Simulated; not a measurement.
# EuH2F4, a composed functional: a self-consistent calculation at fixed positions

Program: an electronic-structure code (development build), plane waves with its own PAW datasets. The system is an isolated atom, molecule or cluster in a periodic box.

## Input

Lengths are in Å, energies in eV and positions fractional. Keys for the starting density, mixing and convergence are left out.

```yaml
crystal:
  lattice:
    - [10.65966, 0.0, 0.0]
    - [0.0, 11.40086, 0.0]
    - [0.0, 0.0, 11.337698]
  atoms:
    - { symbol: Eu, position: [0.506893235, 0.480122874, 0.500700373], spin: 7 }
    - { symbol: H, position: [0.665398769, 0.424324817, 0.621273713] }
    - { symbol: H, position: [0.422672277, 0.312847923, 0.513792648] }
    - { symbol: F, position: [0.334601231, 0.544950561, 0.375057793] }
    - { symbol: F, position: [0.611233075, 0.687152077, 0.495599422] }
    - { symbol: F, position: [0.632652649, 0.414727283, 0.314590766] }
    - { symbol: F, position: [0.387323271, 0.542919612, 0.685409234] }
kpoints:
  mp_grid: { grid: [1, 1, 1], shift: [0.0, 0.0, 0.0] }
magnetization:
  spin_polarized: true
scf:
  occupations: { method: fermi_dirac }
hamiltonian:
  pseudopotentials: { kind: paw }
  xc: { exchange: { b88: 0.25, pbe: 0.75 }, correlation: pbe }
basis:
  ecutwfc: 420
```

## Result

- Free energy: -12033.4701 eV per cell, -1719.0672 eV per atom (its zero depends on the PAW datasets)
- Energy extrapolated to zero smearing: -12033.2737 eV per cell
- Valence electrons: 47
- k-points at the start of the run: 1
- Spin: collinear
- Total spin moment of the cell: about 3.0 μB

Electrons near each atom are the smooth valence density's integral over a sphere (radii in Å: Eu 1.40, H 0.66, F 0.96). The spheres may overlap, only waves up to 11 Å⁻¹ are summed, and the values aren't ionic charges. The spin moments are the program's own, from other spheres that don't overlap.

| Atom | Electrons | Spin moment, μB |
|---|---|---|
| Eu 1 | 14.49 | 5.99 |
| H 2 | 0.48 | -0.68 |
| H 3 | 0.51 | -0.59 |
| F 4 | 6.50 | -0.37 |
| F 5 | 6.46 | -0.46 |
| F 6 | 6.48 | -0.41 |
| F 7 | 6.49 | -0.39 |

Long-wave Fourier components of the smooth valence density, as its integral over the cell times exp(-iG·r), in electrons:

| h k l | d, Å | Re | Im |
|---|---|---|---|
| 0 1 0 | 11.401 | -38.9 | 3.68 |
| 0 0 1 | 11.338 | -34.6 | -4.49 |
| 1 0 0 | 10.660 | -35.7 | 0.05 |
| 0 1 1 | 8.039 | 24.8 | -0.69 |
| 0 1 -1 | 8.039 | 31.0 | -7.74 |
| 1 1 0 | 7.786 | 31.1 | 0.71 |
| 1 -1 0 | 7.786 | 28.3 | 5.06 |
| 1 0 1 | 7.766 | 31.7 | 0.41 |
| 1 0 -1 | 7.766 | 23.0 | -2.86 |
| 1 1 1 | 6.418 | -22.0 | -2.09 |
| 1 1 -1 | 6.418 | -19.7 | 4.36 |
| 1 -1 1 | 6.418 | -29.7 | -2.83 |
| 1 -1 -1 | 6.418 | -17.8 | -4.99 |
| 0 2 0 | 5.700 | 23.0 | -1.25 |

This state isn't known to be the ground state.
